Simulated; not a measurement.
# In4As4Ca2, PBE: a self-consistent calculation at fixed positions

Program: an electronic-structure code (development build), plane waves with its own PAW datasets. The cell is strained, with displaced atoms. It was generated, and needn't be a real material.

## Input

Lengths are in Å, energies in eV and positions fractional. Keys for the starting density, mixing and convergence are left out.

```yaml
crystal:
  lattice:
    - [4.233507, -0.030236, 0.011699]
    - [-2.142939, 3.704958, -0.007437]
    - [0.049992, -0.007834, 17.452257]
  atoms:
    - { symbol: In, position: [0.300386, 0.667719, 0.151741] }
    - { symbol: In, position: [0.663971, 0.304777, 0.664671] }
    - { symbol: In, position: [0.355044, 0.605998, 0.343306] }
    - { symbol: In, position: [0.771358, 0.435084, 0.822641] }
    - { symbol: As, position: [0.36434, 0.690721, 0.593674] }
    - { symbol: As, position: [0.561715, 0.330217, 0.102091] }
    - { symbol: As, position: [0.264384, 0.625992, 0.900779] }
    - { symbol: As, position: [0.638164, 0.294466, 0.384166] }
    - { symbol: Ca, position: [0.068106, 0.033434, 0.007642] }
    - { symbol: Ca, position: [0.962001, 0.003577, 0.490568] }
kpoints:
  mp_grid: { grid: [5, 5, 1], shift: [0.0, 0.0, 0.0] }
magnetization:
  spin_polarized: false
scf:
  occupations: { method: fermi_dirac, width: 0.0511 }
  lower_state_search: "off"
hamiltonian:
  pseudopotentials: { kind: paw }
  xc: pbe
basis:
  ecutwfc: 420
```

## Result

- Free energy: -45451.7106 eV per cell, -4545.1711 eV per atom (its zero depends on the PAW datasets)
- Energy extrapolated to zero smearing: -45451.6986 eV per cell
- Valence electrons: 132
- k-points at the start of the run: 13
- Spin: not polarised

Electrons near each atom are the smooth valence density's integral over a sphere (radii in Å: In 1.40, As 1.40, Ca 1.40). The spheres may overlap, only waves up to 11 Å⁻¹ are summed, and the values aren't ionic charges.

| Atom | Electrons |
|---|---|
| In 1 | 11.55 |
| In 2 | 11.45 |
| In 3 | 11.62 |
| In 4 | 11.55 |
| As 5 | 14.14 |
| As 6 | 14.38 |
| As 7 | 14.25 |
| As 8 | 14.33 |
| Ca 9 | 8.60 |
| Ca 10 | 8.46 |

Long-wave Fourier components of the smooth valence density, as its integral over the cell times exp(-iG·r), in electrons:

| h k l | d, Å | Re | Im |
|---|---|---|---|
| 0 0 1 | 17.452 | -0.03 | -1.50 |
| 0 0 2 | 8.726 | 12.0 | -0.25 |
| 0 0 3 | 5.817 | 2.18 | -6.89 |
| 0 0 4 | 4.363 | -48.4 | -6.91 |
| 1 -1 0 | 3.695 | -21.3 | -0.82 |
| 0 1 0 | 3.690 | -30.4 | -2.45 |
| 1 0 0 | 3.650 | -25.7 | -7.23 |
| 1 -1 1 | 3.618 | 3.19 | -15.7 |
| 1 -1 -1 | 3.611 | 0.33 | 1.03 |
| 0 1 -1 | 3.610 | -2.98 | 3.49 |
| 0 1 1 | 3.609 | -8.83 | -2.01 |
| 1 0 1 | 3.575 | -0.82 | -0.80 |
| 1 0 -1 | 3.569 | 13.2 | -19.8 |
| 0 0 5 | 3.490 | -0.14 | 8.61 |

This state isn't known to be the ground state.
